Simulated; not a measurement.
# Br4S4, PBE: a self-consistent calculation at fixed positions

Program: an electronic-structure code (development build), plane waves with its own PAW datasets. The cell is strained, with displaced atoms. It was generated, and needn't be a real material.

## Input

Lengths are in Å, energies in eV and positions fractional. Keys for the starting density, mixing and convergence are left out.

```yaml
crystal:
  lattice:
    - [-13.570283, 0.003262, 0.034141]
    - [-0.005816, -3.413889, 2.631557]
    - [-0.007458, 3.425519, 2.646608]
  atoms:
    - { symbol: Br, position: [0.843206, 0.951863, 0.059466] }
    - { symbol: Br, position: [0.163049, 0.053998, 0.965] }
    - { symbol: Br, position: [0.663044, 0.434982, 0.573911] }
    - { symbol: Br, position: [0.334377, 0.557115, 0.464109] }
    - { symbol: S, position: [0.955996, 0.205058, 0.414614] }
    - { symbol: S, position: [0.0483, 0.428293, 0.170121] }
    - { symbol: S, position: [0.552528, 0.686689, 0.911939] }
    - { symbol: S, position: [0.45665, 0.914878, 0.691943] }
kpoints:
  mp_grid: { grid: [2, 4, 4], shift: [0.5, 0.5, 0.0] }
magnetization:
  spin_polarized: false
scf:
  occupations: { method: fermi_dirac }
  lower_state_search: "off"
hamiltonian:
  pseudopotentials: { kind: paw }
  xc: pbe
basis:
  ecutwfc: 420
```

## Result

- Free energy: -14740.9401 eV per cell, -1842.6175 eV per atom (its zero depends on the PAW datasets)
- Energy extrapolated to zero smearing: -14740.9400 eV per cell
- Valence electrons: 52
- k-points at the start of the run: 16
- Spin: not polarised

Electrons near each atom are the smooth valence density's integral over a sphere (radii in Å: Br 1.40, S 1.32). The spheres may overlap, only waves up to 11 Å⁻¹ are summed, and the values aren't ionic charges.

| Atom | Electrons |
|---|---|
| Br 1 | 6.05 |
| Br 2 | 6.04 |
| Br 3 | 6.11 |
| Br 4 | 6.00 |
| S 5 | 5.36 |
| S 6 | 5.36 |
| S 7 | 5.45 |
| S 8 | 5.34 |

Long-wave Fourier components of the smooth valence density, as its integral over the cell times exp(-iG·r), in electrons:

| h k l | d, Å | Re | Im |
|---|---|---|---|
| 1 0 0 | 13.570 | 0.35 | -0.04 |
| 2 0 0 | 6.785 | 6.13 | -0.56 |
| 3 0 0 | 4.523 | 0.30 | 1.00 |
| 0 0 1 | 4.187 | 0.60 | 0.58 |
| 0 1 0 | 4.170 | -0.36 | -0.20 |
| 1 0 1 | 4.006 | 4.69 | -10.6 |
| 1 0 -1 | 3.996 | 5.68 | 10.8 |
| 1 1 0 | 3.990 | 4.69 | -9.63 |
| 1 -1 0 | 3.982 | 3.99 | 9.62 |
| 2 0 1 | 3.570 | 3.22 | -4.64 |
| 2 1 0 | 3.558 | -2.62 | 4.36 |
| 2 0 -1 | 3.557 | -2.44 | -4.59 |
| 2 -1 0 | 3.547 | 2.71 | 4.03 |
| 0 1 -1 | 3.420 | 12.2 | 0.92 |

This state isn't known to be the ground state.
